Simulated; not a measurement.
# Zr2, a composed functional: a self-consistent calculation at fixed positions

Program: an electronic-structure code (development build), plane waves with its own PAW datasets. The cell is a slab in vacuum. It was generated, and needn't be a real material.

## Input

Lengths are in Å, energies in eV and positions fractional. Keys for the starting density, mixing and convergence are left out.

```yaml
crystal:
  lattice:
    - [4.875597, 0.0, 0.0]
    - [0.146911, -2.887293, 0.0]
    - [0.0, 0.0, 18.72760973]
  atoms:
    - { symbol: Zr, position: [0.82572, 0.728725, 0.45387533] }
    - { symbol: Zr, position: [0.280636, 0.526405, 0.54612467] }
kpoints:
  mp_grid: { grid: [4, 6, 1], shift: [0.0, 0.0, 0.0] }
magnetization:
  spin_polarized: false
scf:
  occupations: { method: fermi_dirac }
  lower_state_search: "off"
hamiltonian:
  pseudopotentials: { kind: paw }
  xc: { exchange: pbe, correlation: lyp }
efield:
  axis: 3
  dipole_correction: true
  amplitude: -0.144
basis:
  ecutwfc: 420
```

## Result

- Free energy: -8360.9908 eV per cell, -4180.4954 eV per atom (its zero depends on the PAW datasets)
- Energy extrapolated to zero smearing: -8360.8860 eV per cell
- Valence electrons: 24
- k-points at the start of the run: 14
- Spin: not polarised

Electrons near each atom are the smooth valence density's integral over a sphere (radii in Å: Zr 1.40). The spheres may overlap, only waves up to 11 Å⁻¹ are summed, and the values aren't ionic charges.

| Atom | Electrons |
|---|---|
| Zr 1 | 10.06 |
| Zr 2 | 10.06 |

Long-wave Fourier components of the smooth valence density, as its integral over the cell times exp(-iG·r), in electrons:

| h k l | d, Å | Re | Im |
|---|---|---|---|
| 0 0 1 | 18.728 | -22.5 | 0.02 |
| 0 0 2 | 9.364 | 18.5 | -0.02 |
| 0 0 3 | 6.242 | -13.0 | 0.01 |
| 1 0 0 | 4.869 | 2.35 | -0.82 |
| 1 0 1 | 4.713 | 2.26 | -0.78 |
| 1 0 -1 | 4.713 | -6.72 | 2.34 |
| 0 0 4 | 4.682 | 7.24 | 0.01 |
| 1 0 2 | 4.320 | -6.32 | 2.20 |
| 1 0 -2 | 4.320 | 10.1 | -3.50 |
| 1 0 3 | 3.839 | 9.23 | -3.21 |
| 1 0 -3 | 3.839 | -12.0 | 4.17 |
| 0 0 5 | 3.745 | -2.06 | -0.01 |
| 1 0 4 | 3.375 | -10.7 | 3.72 |
| 1 0 -4 | 3.375 | 12.4 | -4.29 |

This state isn't known to be the ground state.
